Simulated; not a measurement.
# SnF2Cl2H4, PBE: a self-consistent calculation at fixed positions

Program: an electronic-structure code (development build), plane waves with its own PAW datasets. The cell is disordered. It was generated, and needn't be a real material.

## Input

Lengths are in Å, energies in eV and positions fractional. Keys for the starting density, mixing and convergence are left out.

```yaml
crystal:
  lattice:
    - [5.218847, 0.378267, 0.58855]
    - [-0.672127, 4.516561, 0.665002]
    - [-0.967077, -0.848857, 4.963169]
  atoms:
    - { symbol: Sn, position: [0.310092, 0.26516, 0.273082] }
    - { symbol: F, position: [0.956449, 0.79105, 0.323102] }
    - { symbol: F, position: [0.807776, 0.2301, 0.249564] }
    - { symbol: Cl, position: [0.942769, 0.176125, 0.73179] }
    - { symbol: Cl, position: [0.325522, 0.762334, 0.684168] }
    - { symbol: H, position: [0.354417, 0.7675, 0.115092] }
    - { symbol: H, position: [0.630429, 0.932985, 0.040912] }
    - { symbol: H, position: [0.751436, 0.72979, 0.813877] }
    - { symbol: H, position: [0.02303, 0.636538, 0.991213] }
kpoints:
  mp_grid: { grid: [4, 4, 4], shift: [0.5, 0.5, 0.0] }
magnetization:
  spin_polarized: false
scf:
  occupations: { method: methfessel_paxton, width: 0.0171 }
  lower_state_search: "off"
hamiltonian:
  pseudopotentials: { kind: paw }
  xc: pbe
basis:
  ecutwfc: 420
```

## Result

- Free energy: -9854.9429 eV per cell, -1094.9937 eV per atom (its zero depends on the PAW datasets)
- Energy extrapolated to zero smearing: -9854.9429 eV per cell
- Valence electrons: 46
- k-points at the start of the run: 32
- Spin: not polarised

Electrons near each atom are the smooth valence density's integral over a sphere (radii in Å: Sn 1.40, F 0.96, Cl 1.28, H 0.66). The spheres may overlap, only waves up to 11 Å⁻¹ are summed, and the values aren't ionic charges.

| Atom | Electrons |
|---|---|
| Sn 1 | 11.76 |
| F 2 | 6.53 |
| F 3 | 6.58 |
| Cl 4 | 6.01 |
| Cl 5 | 6.05 |
| H 6 | 0.50 |
| H 7 | 0.38 |
| H 8 | 0.40 |
| H 9 | 0.38 |

Long-wave Fourier components of the smooth valence density, as its integral over the cell times exp(-iG·r), in electrons:

| h k l | d, Å | Re | Im |
|---|---|---|---|
| 1 0 0 | 5.235 | 6.95 | -4.79 |
| 0 0 1 | 5.106 | -4.86 | -12.8 |
| 0 1 0 | 4.607 | 4.30 | -7.70 |
| 1 0 -1 | 3.833 | -1.47 | 3.30 |
| 1 -1 0 | 3.562 | 2.37 | 1.47 |
| 1 0 1 | 3.500 | -1.98 | 0.71 |
| 0 1 -1 | 3.421 | 8.88 | -1.69 |
| 0 1 1 | 3.420 | -10.3 | -0.46 |
| 1 1 0 | 3.363 | 3.10 | 3.66 |
| 1 -1 -1 | 3.009 | 6.35 | 8.83 |
| 1 1 -1 | 2.887 | -11.5 | -7.75 |
| 1 -1 1 | 2.841 | -9.46 | -4.76 |
| 1 1 1 | 2.736 | 9.31 | 3.78 |
| 2 0 0 | 2.618 | -4.48 | 14.9 |

This state isn't known to be the ground state.
